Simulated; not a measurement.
# Ta2V4, PBE: a self-consistent calculation at fixed positions

Program: an electronic-structure code (development build), plane waves with its own PAW datasets. The cell is strained, with displaced atoms. It was generated, and needn't be a real material.

## Input

Lengths are in Å, energies in eV and positions fractional. Keys for the starting density, mixing and convergence are left out.

```yaml
crystal:
  lattice:
    - [0.04528, 3.781843, 3.790951]
    - [3.719067, 0.098212, 3.738018]
    - [3.708508, 3.718352, 0.108771]
  atoms:
    - { symbol: Ta, position: [0.010093, 0.997729, 0.98381] }
    - { symbol: Ta, position: [0.258118, 0.251923, 0.251909] }
    - { symbol: V, position: [0.614829, 0.630332, 0.636905] }
    - { symbol: V, position: [0.119091, 0.622246, 0.63451] }
    - { symbol: V, position: [0.625376, 0.615164, 0.133929] }
    - { symbol: V, position: [0.624886, 0.116915, 0.630553] }
kpoints:
  mp_grid: { grid: [4, 4, 4], shift: [0.5, 0.5, 0.0] }
magnetization:
  spin_polarized: false
scf:
  occupations: { method: fermi_dirac }
  lower_state_search: "off"
hamiltonian:
  pseudopotentials: { kind: paw }
  xc: pbe
basis:
  ecutwfc: 420
```

## Result

- Free energy: -31514.2505 eV per cell, -5252.3751 eV per atom (its zero depends on the PAW datasets)
- Energy extrapolated to zero smearing: -31514.1180 eV per cell
- Valence electrons: 78
- k-points at the start of the run: 32
- Spin: not polarised

Electrons near each atom are the smooth valence density's integral over a sphere (radii in Å: Ta 1.40, V 1.40). The spheres may overlap, only waves up to 11 Å⁻¹ are summed, and the values aren't ionic charges.

| Atom | Electrons |
|---|---|
| Ta 1 | 10.94 |
| Ta 2 | 10.93 |
| V 3 | 12.31 |
| V 4 | 12.32 |
| V 5 | 12.34 |
| V 6 | 12.35 |

Long-wave Fourier components of the smooth valence density, as its integral over the cell times exp(-iG·r), in electrons:

| h k l | d, Å | Re | Im |
|---|---|---|---|
| 1 1 1 | 4.370 | -4.34 | -5.44 |
| 1 0 0 | 4.299 | -6.11 | 4.69 |
| 0 1 0 | 4.218 | -5.51 | 5.60 |
| 0 0 1 | 4.202 | -4.75 | 7.16 |
| 1 1 0 | 3.707 | -0.15 | 0.11 |
| 1 0 1 | 3.698 | 0.35 | 0.81 |
| 0 1 1 | 3.691 | -1.71 | 1.21 |
| 2 1 1 | 2.677 | 11.2 | -1.01 |
| 1 2 1 | 2.635 | 10.9 | 0.55 |
| 1 1 2 | 2.624 | 10.8 | 1.02 |
| 1 -1 0 | 2.601 | 10.7 | -0.15 |
| 1 0 -1 | 2.596 | 10.6 | -0.91 |
| 0 1 -1 | 2.563 | 10.5 | -1.08 |
| 2 2 1 | 2.272 | 13.1 | -13.2 |

This state isn't known to be the ground state.
